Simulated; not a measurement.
# Li3Sb, PBE: a self-consistent calculation at fixed positions

Program: an electronic-structure code (development build), plane waves with its own PAW datasets. The cell is strained, with displaced atoms. It was generated, and needn't be a real material.

## Input

Lengths are in Å, energies in eV and positions fractional. Keys for the starting density, mixing and convergence are left out.

```yaml
crystal:
  lattice:
    - [-0.004567, 3.287127, 3.335305]
    - [3.339162, -0.057443, 3.388182]
    - [3.309411, 3.310253, -0.027692]
  atoms:
    - { symbol: Li, position: [0.554926, 0.431366, 0.432029] }
    - { symbol: Li, position: [0.244406, 0.231609, 0.306879] }
    - { symbol: Li, position: [0.832061, 0.709074, 0.654612] }
    - { symbol: Sb, position: [0.02271, 0.964808, 0.035664] }
kpoints:
  mp_grid: { grid: [5, 5, 5], shift: [0.0, 0.0, 0.0] }
magnetization:
  spin_polarized: false
scf:
  occupations: { method: fermi_dirac }
  lower_state_search: "off"
hamiltonian:
  pseudopotentials: { kind: paw }
  xc: pbe
basis:
  ecutwfc: 420
```

## Result

- Free energy: -7100.6083 eV per cell, -1775.1521 eV per atom (its zero depends on the PAW datasets)
- Energy extrapolated to zero smearing: -7100.6070 eV per cell
- Valence electrons: 24
- k-points at the start of the run: 63
- Spin: not polarised

Electrons near each atom are the smooth valence density's integral over a sphere (radii in Å: Li 1.40, Sb 1.40). The spheres may overlap, only waves up to 11 Å⁻¹ are summed, and the values aren't ionic charges.

| Atom | Electrons |
|---|---|
| Li 1 | 2.53 |
| Li 2 | 2.71 |
| Li 3 | 2.81 |
| Sb 4 | 13.21 |

Long-wave Fourier components of the smooth valence density, as its integral over the cell times exp(-iG·r), in electrons:

| h k l | d, Å | Re | Im |
|---|---|---|---|
| 0 1 0 | 3.914 | 8.42 | 1.44 |
| 0 0 1 | 3.868 | 6.67 | -3.55 |
| 1 0 0 | 3.833 | 9.78 | -1.09 |
| 1 1 1 | 3.825 | 9.92 | -2.52 |
| 1 1 0 | 3.375 | 7.83 | 1.16 |
| 1 0 1 | 3.327 | 7.13 | -2.85 |
| 0 1 1 | 3.326 | 7.73 | 0.43 |
| 0 1 -1 | 2.398 | 10.9 | 3.25 |
| 1 2 1 | 2.378 | 10.9 | 2.62 |
| 1 -1 0 | 2.364 | 10.5 | -4.88 |
| 1 0 -1 | 2.360 | 10.3 | -1.38 |
| 2 1 1 | 2.341 | 11.4 | -2.26 |
| 1 1 2 | 2.340 | 9.63 | -0.75 |
| 1 2 0 | 2.049 | 3.96 | 0.95 |

This state isn't known to be the ground state.
